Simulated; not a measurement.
# Cu4S6Sn2, r2SCAN: a self-consistent calculation at fixed positions

Program: an electronic-structure code (development build), plane waves with its own PAW datasets. The cell is strained, with displaced atoms. It was generated, and needn't be a real material.

## Input

Lengths are in Å, energies in eV and positions fractional. Keys for the starting density, mixing and convergence are left out.

```yaml
crystal:
  lattice:
    - [6.511235, 0.044447, 0.009971]
    - [3.217079, -5.691555, 0.080291]
    - [2.156187, 0.096857, -6.0665]
  atoms:
    - { symbol: Cu, position: [0.237504, 0.503778, 0.494669], spin: 1.0 }
    - { symbol: Cu, position: [0.750845, 0.495837, 0.962447], spin: 1.0 }
    - { symbol: Cu, position: [0.400309, 0.178776, 0.007896], spin: 1.0 }
    - { symbol: Cu, position: [0.53665, 0.827883, 0.534299], spin: 1.0 }
    - { symbol: S, position: [0.778885, 0.132421, 0.859296] }
    - { symbol: S, position: [0.955595, 0.827926, 0.396799] }
    - { symbol: S, position: [0.576477, 0.573914, 0.371902] }
    - { symbol: S, position: [0.103179, 0.472255, 0.890255] }
    - { symbol: S, position: [0.462091, 0.803626, 0.883336] }
    - { symbol: S, position: [0.272303, 0.198321, 0.397484] }
    - { symbol: Sn, position: [0.074811, 0.809672, 0.998795] }
    - { symbol: Sn, position: [0.924281, 0.162581, 0.500555] }
kpoints:
  mp_grid: { grid: [4, 3, 3], shift: [0.5, 0.5, 0.5] }
magnetization:
  spin_polarized: true
scf:
  occupations: { method: fermi_dirac, width: 0.1055 }
hamiltonian:
  pseudopotentials: { kind: paw }
  xc: r2scan
basis:
  ecutwfc: 500
```

## Result

- Free energy: -44039.2365 eV per cell, -3669.9364 eV per atom (its zero depends on the PAW datasets)
- Energy extrapolated to zero smearing: -44039.2283 eV per cell
- Valence electrons: 140
- k-points at the start of the run: 18
- Spin: collinear, with every site's spin moment under 0.01 μB

Electrons near each atom are the smooth valence density's integral over a sphere (radii in Å: Cu 1.40, S 1.32, Sn 1.40). The spheres may overlap, only waves up to 11 Å⁻¹ are summed, and the values aren't ionic charges.

| Atom | Electrons |
|---|---|
| Cu 1 | 19.04 |
| Cu 2 | 18.91 |
| Cu 3 | 18.77 |
| Cu 4 | 19.17 |
| S 5 | 5.71 |
| S 6 | 5.61 |
| S 7 | 5.63 |
| S 8 | 5.66 |
| S 9 | 5.68 |
| S 10 | 5.71 |
| Sn 11 | 12.51 |
| Sn 12 | 12.64 |

Long-wave Fourier components of the smooth valence density, as its integral over the cell times exp(-iG·r), in electrons:

| h k l | d, Å | Re | Im |
|---|---|---|---|
| 0 0 1 | 6.068 | -0.84 | 7.27 |
| 0 1 0 | 5.712 | -9.45 | 2.53 |
| 1 0 0 | 5.416 | -9.64 | -6.67 |
| 1 1 0 | 5.399 | -10.6 | -3.42 |
| 1 0 1 | 4.846 | -6.09 | 8.62 |
| 1 1 1 | 4.749 | 3.00 | -1.76 |
| 0 1 -1 | 4.216 | 0.52 | -11.4 |
| 0 1 1 | 4.105 | -4.39 | -13.0 |
| 1 1 -1 | 3.567 | -10.1 | -0.26 |
| 1 0 -1 | 3.537 | 7.36 | 12.5 |
| 1 -1 0 | 3.241 | -1.11 | 3.19 |
| 1 2 0 | 3.230 | 7.15 | 4.96 |
| 2 1 1 | 3.202 | -0.86 | -2.84 |
| 1 -1 1 | 3.129 | -9.76 | -76.4 |

This state isn't known to be the ground state.
